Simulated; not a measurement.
# Fe2Ti4O8, revPBE: a self-consistent calculation at fixed positions

Program: an electronic-structure code (development build), plane waves with its own PAW datasets. The cell is a known structure type with other elements put in, at an estimated volume. It was generated, and needn't be a real material.

## Input

Lengths are in Å, energies in eV and positions fractional. Keys for the starting density, mixing and convergence are left out.

```yaml
crystal:
  lattice:
    - [0.0, 4.12895313, 4.12895313]
    - [4.12895313, 0.0, 4.12895313]
    - [4.12895313, 4.12895313, 0.0]
  atoms:
    - { symbol: Fe, position: [0.125, 0.125, 0.125] }
    - { symbol: Fe, position: [0.875, 0.875, 0.875] }
    - { symbol: Ti, position: [0.5, 0.5, 0.5] }
    - { symbol: Ti, position: [0.0, 0.5, 0.5] }
    - { symbol: Ti, position: [0.5, 0.5, 0.0] }
    - { symbol: Ti, position: [0.5, 0.0, 0.5] }
    - { symbol: O, position: [0.2616, 0.2616, 0.2616] }
    - { symbol: O, position: [0.2848, 0.7384, 0.7384] }
    - { symbol: O, position: [0.2616, 0.2616, 0.7152] }
    - { symbol: O, position: [0.7384, 0.2848, 0.7384] }
    - { symbol: O, position: [0.7152, 0.2616, 0.2616] }
    - { symbol: O, position: [0.7384, 0.7384, 0.7384] }
    - { symbol: O, position: [0.2616, 0.7152, 0.2616] }
    - { symbol: O, position: [0.7384, 0.7384, 0.2848] }
kpoints:
  mp_grid: { grid: [4, 4, 4], shift: [0.0, 0.0, 0.0] }
magnetization:
  spin_polarized: false
scf:
  occupations: { method: fermi_dirac }
  lower_state_search: "off"
hamiltonian:
  pseudopotentials: { kind: paw }
  xc: revpbe
basis:
  ecutwfc: 420
```

## Result

- Free energy: -23537.2575 eV per cell, -1681.2327 eV per atom (its zero depends on the PAW datasets)
- Energy extrapolated to zero smearing: -23536.9633 eV per cell
- Valence electrons: 128
- k-points at the start of the run: 8
- Spin: not polarised

Electrons near each atom are the smooth valence density's integral over a sphere (radii in Å: Fe 1.40, Ti 1.40, O 0.95). The spheres may overlap, only waves up to 11 Å⁻¹ are summed, and the values aren't ionic charges.

| Atom | Electrons |
|---|---|
| Fe 1 | 16.06 |
| Fe 2 | 16.06 |
| Ti 3 | 12.11 |
| Ti 4 | 12.11 |
| Ti 5 | 12.11 |
| Ti 6 | 12.11 |
| O 7 | 5.83 |
| O 8 | 5.83 |
| O 9 | 5.83 |
| O 10 | 5.83 |
| O 11 | 5.83 |
| O 12 | 5.83 |
| O 13 | 5.83 |
| O 14 | 5.83 |

Long-wave Fourier components of the smooth valence density, as its integral over the cell times exp(-iG·r), in electrons:

| h k l | d, Å | Re | Im |
|---|---|---|---|
| 0 0 1 | 4.768 | -4.23 | 0.00 |
| 0 1 0 | 4.768 | -4.23 | 0.00 |
| 1 0 0 | 4.768 | -4.23 | 0.00 |
| 1 1 1 | 4.768 | 4.23 | 0.00 |
| 0 1 -1 | 2.920 | 23.3 | 0.00 |
| 1 0 -1 | 2.920 | 23.3 | 0.00 |
| 1 1 2 | 2.920 | -23.3 | 0.00 |
| 1 2 1 | 2.920 | -23.3 | 0.00 |
| 1 -1 0 | 2.920 | 23.3 | 0.00 |
| 2 1 1 | 2.920 | -23.3 | 0.00 |
| 0 1 2 | 2.490 | -25.6 | 0.00 |
| 0 2 1 | 2.490 | -25.6 | 0.00 |
| 1 0 2 | 2.490 | -25.6 | 0.00 |
| 1 1 -1 | 2.490 | 25.6 | 0.00 |

This state isn't known to be the ground state.
